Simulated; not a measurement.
# PdCl4K2, a composed functional: a self-consistent calculation at fixed positions

Program: an electronic-structure code (development build), plane waves with its own PAW datasets. The cell is strained, with displaced atoms. It was generated, and needn't be a real material.

## Input

Lengths are in Å, energies in eV and positions fractional. Keys for the starting density, mixing and convergence are left out.

```yaml
crystal:
  lattice:
    - [7.005566, -0.090358, -0.143627]
    - [-0.090358, 7.046469, 0.06072]
    - [-0.083528, 0.035312, 4.129583]
  atoms:
    - { symbol: Pd, position: [0.988712, 0.032362, 0.021479] }
    - { symbol: Cl, position: [0.213039, 0.234957, 0.972778] }
    - { symbol: Cl, position: [0.73646, 0.232604, 0.053808] }
    - { symbol: Cl, position: [0.748059, 0.799913, 0.003102] }
    - { symbol: Cl, position: [0.239934, 0.73007, 0.076818] }
    - { symbol: K, position: [0.481596, 0.017561, 0.450562] }
    - { symbol: K, position: [0.979194, 0.525048, 0.4806] }
kpoints:
  mp_grid: { grid: [3, 3, 4], shift: [0.0, 0.5, 0.0] }
magnetization:
  spin_polarized: false
scf:
  occupations: { method: fermi_dirac, width: 0.0204 }
  lower_state_search: "off"
hamiltonian:
  pseudopotentials: { kind: paw }
  xc:
    exchange: { pbe: { weight: 1.0, kappa: 0.887, mu: 0.2406 } }
    correlation: { pbe: { weight: 1.0, beta: 0.0831 } }
basis:
  ecutwfc: 420
```

## Result

- Free energy: -14408.9924 eV per cell, -2058.4275 eV per atom (its zero depends on the PAW datasets)
- Energy extrapolated to zero smearing: -14408.9924 eV per cell
- Valence electrons: 64
- k-points at the start of the run: 19
- Spin: not polarised

Electrons near each atom are the smooth valence density's integral over a sphere (radii in Å: Pd 1.40, Cl 1.28, K 1.40). The spheres may overlap, only waves up to 11 Å⁻¹ are summed, and the values aren't ionic charges.

| Atom | Electrons |
|---|---|
| Pd 1 | 17.44 |
| Cl 2 | 6.41 |
| Cl 3 | 6.26 |
| Cl 4 | 6.26 |
| Cl 5 | 6.18 |
| K 6 | 7.85 |
| K 7 | 7.83 |

Long-wave Fourier components of the smooth valence density, as its integral over the cell times exp(-iG·r), in electrons:

| h k l | d, Å | Re | Im |
|---|---|---|---|
| 0 1 0 | 7.044 | 18.5 | -3.14 |
| 1 0 0 | 7.000 | 17.6 | 1.39 |
| 1 -1 0 | 5.029 | 0.68 | 3.62 |
| 1 1 0 | 4.904 | 1.41 | 0.12 |
| 0 0 1 | 4.127 | 20.3 | -7.81 |
| 1 0 -1 | 3.619 | 13.3 | 1.74 |
| 0 1 1 | 3.586 | 15.5 | -5.90 |
| 0 1 -1 | 3.535 | 13.4 | -0.58 |
| 0 2 0 | 3.522 | 6.88 | -8.50 |
| 2 0 0 | 3.500 | 7.31 | 1.35 |
| 1 0 1 | 3.494 | 13.5 | 0.67 |
| 1 -1 -1 | 3.256 | 22.2 | 3.67 |
| 1 1 -1 | 3.184 | 21.2 | 2.38 |
| 1 -2 0 | 3.179 | 12.8 | 6.88 |

This state isn't known to be the ground state.
